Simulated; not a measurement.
# Ni4Si2Te4, HSE06: a self-consistent calculation at fixed positions

Program: an electronic-structure code (development build), plane waves with its own PAW datasets. The cell is a known structure type with other elements put in, at an estimated volume. It was generated, and needn't be a real material.

## Input

Lengths are in Å, energies in eV and positions fractional. Keys for the starting density, mixing and convergence are left out.

```yaml
crystal:
  lattice:
    - [1.861193, 3.223677, 0.0]
    - [-1.861193, 3.223677, 0.0]
    - [0.0, 0.0, 14.933345]
  atoms:
    - { symbol: Ni, position: [0.0, 0.0, 0.1657] }
    - { symbol: Ni, position: [0.0, 0.0, 0.6657] }
    - { symbol: Ni, position: [0.0, 0.0, 0.3343] }
    - { symbol: Ni, position: [0.0, 0.0, 0.8343] }
    - { symbol: Si, position: [0.33333, 0.33334, 0.25] }
    - { symbol: Si, position: [0.66666, 0.66667, 0.75] }
    - { symbol: Te, position: [0.33333, 0.33334, 0.58704] }
    - { symbol: Te, position: [0.66666, 0.66667, 0.08704] }
    - { symbol: Te, position: [0.33333, 0.33334, 0.91296] }
    - { symbol: Te, position: [0.66667, 0.66667, 0.41296] }
kpoints:
  mp_grid: { grid: [3, 3, 1], shift: [0, 0, 0] }
magnetization:
  spin_polarized: false
scf:
  occupations: { method: methfessel_paxton, width: 0.1782 }
hamiltonian:
  pseudopotentials: { kind: paw }
  xc: hse06
basis:
  ecutwfc: 420
```

## Result

The hybrid ran on the mesh above. Its free energy and density were then corrected to a 6×6×2 mesh, by adding the change that a PBE run showed between the two meshes.

- Free energy: -52563.3322 eV per cell, -5256.3332 eV per atom (its zero depends on the PAW datasets)
- Valence electrons: 144
- k-points at the start of the run: 3
- Spin: not polarised

Electrons near each atom are the smooth valence density's integral over a sphere (radii in Å: Ni 1.38, Si 1.40, Te 1.40). The spheres may overlap, only waves up to 11 Å⁻¹ are summed, and the values aren't ionic charges.

| Atom | Electrons |
|---|---|
| Ni 1 | 18.19 |
| Ni 2 | 18.19 |
| Ni 3 | 18.19 |
| Ni 4 | 18.19 |
| Si 5 | 3.27 |
| Si 6 | 3.27 |
| Te 7 | 14.18 |
| Te 8 | 14.18 |
| Te 9 | 14.18 |
| Te 10 | 14.18 |

Long-wave Fourier components of the smooth valence density, as its integral over the cell times exp(-iG·r), in electrons:

| h k l | d, Å | Re | Im |
|---|---|---|---|
| 0 0 2 | 7.467 | -13.5 | 0.00 |
| 0 0 4 | 3.733 | -53.2 | 0.00 |
| 0 1 0 | 3.224 | 35.5 | 0.00 |
| 1 0 0 | 3.224 | 35.5 | 0.00 |
| 1 1 0 | 3.224 | 35.5 | 0.00 |
| 0 1 1 | 3.151 | 15.6 | 0.00 |
| 0 1 -1 | 3.151 | -15.6 | 0.00 |
| 1 0 1 | 3.151 | 15.6 | 0.00 |
| 1 0 -1 | 3.151 | -15.6 | 0.00 |
| 1 1 1 | 3.151 | -15.6 | 0.00 |
| 1 1 -1 | 3.151 | 15.6 | 0.00 |
| 0 1 2 | 2.960 | -34.1 | 0.00 |
| 0 1 -2 | 2.960 | -34.1 | 0.00 |
| 1 0 2 | 2.960 | -34.1 | 0.00 |

This state isn't known to be the ground state.
